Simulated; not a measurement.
# Be2Te2, a composed functional: a self-consistent calculation at fixed positions

Program: an electronic-structure code (development build), plane waves with its own PAW datasets. The cell is strained, with displaced atoms. It was generated, and needn't be a real material.

## Input

Lengths are in Å, energies in eV and positions fractional. Keys for the starting density, mixing and convergence are left out.

```yaml
crystal:
  lattice:
    - [-2.676398, 5.395585, 2.678316]
    - [2.660553, 0.003226, 2.656018]
    - [2.685284, 2.712988, -0.021504]
  atoms:
    - { symbol: Be, position: [0.015232, 0.968016, 0.021141] }
    - { symbol: Be, position: [0.506385, 0.449, 0.976104] }
    - { symbol: Te, position: [0.117445, 0.405966, 0.148161] }
    - { symbol: Te, position: [0.64474, 0.958306, 0.203542] }
kpoints:
  mp_grid: { grid: [3, 6, 6], shift: [0.0, 0.5, 0.0] }
magnetization:
  spin_polarized: false
scf:
  occupations: { method: fermi_dirac, width: 0.0138 }
  lower_state_search: "off"
hamiltonian:
  pseudopotentials: { kind: paw }
  xc: { exchange: r2scan, correlation: pbe }
basis:
  ecutwfc: 500
```

## Result

- Free energy: -14175.1018 eV per cell, -3543.7754 eV per atom (its zero depends on the PAW datasets)
- Energy extrapolated to zero smearing: -14175.1018 eV per cell
- Valence electrons: 36
- k-points at the start of the run: 54
- Spin: not polarised

Electrons near each atom are the smooth valence density's integral over a sphere (radii in Å: Be 1.31, Te 1.40). The spheres may overlap, only waves up to 11 Å⁻¹ are summed, and the values aren't ionic charges.

| Atom | Electrons |
|---|---|
| Be 1 | 2.60 |
| Be 2 | 2.37 |
| Te 3 | 14.54 |
| Te 4 | 14.52 |

Long-wave Fourier components of the smooth valence density, as its integral over the cell times exp(-iG·r), in electrons:

| h k l | d, Å | Re | Im |
|---|---|---|---|
| 1 0 0 | 6.204 | 1.72 | 1.54 |
| 1 0 1 | 3.268 | 4.88 | -2.02 |
| 0 1 1 | 3.224 | -4.09 | -5.44 |
| 0 1 0 | 3.218 | 1.42 | -3.06 |
| 0 0 1 | 3.123 | 9.92 | -17.2 |
| 2 0 0 | 3.102 | -0.20 | -19.3 |
| 1 1 1 | 3.090 | -0.02 | 17.9 |
| 1 -1 0 | 3.085 | -4.90 | 17.9 |
| 2 0 1 | 2.704 | -14.1 | -6.27 |
| 1 -1 -1 | 2.677 | -15.5 | 2.11 |
| 1 1 0 | 2.672 | -14.3 | 6.53 |
| 1 0 -1 | 2.474 | 0.44 | -1.22 |
| 2 1 1 | 2.459 | -5.47 | 5.04 |
| 2 -1 0 | 2.458 | 0.00 | 0.10 |

This state isn't known to be the ground state.
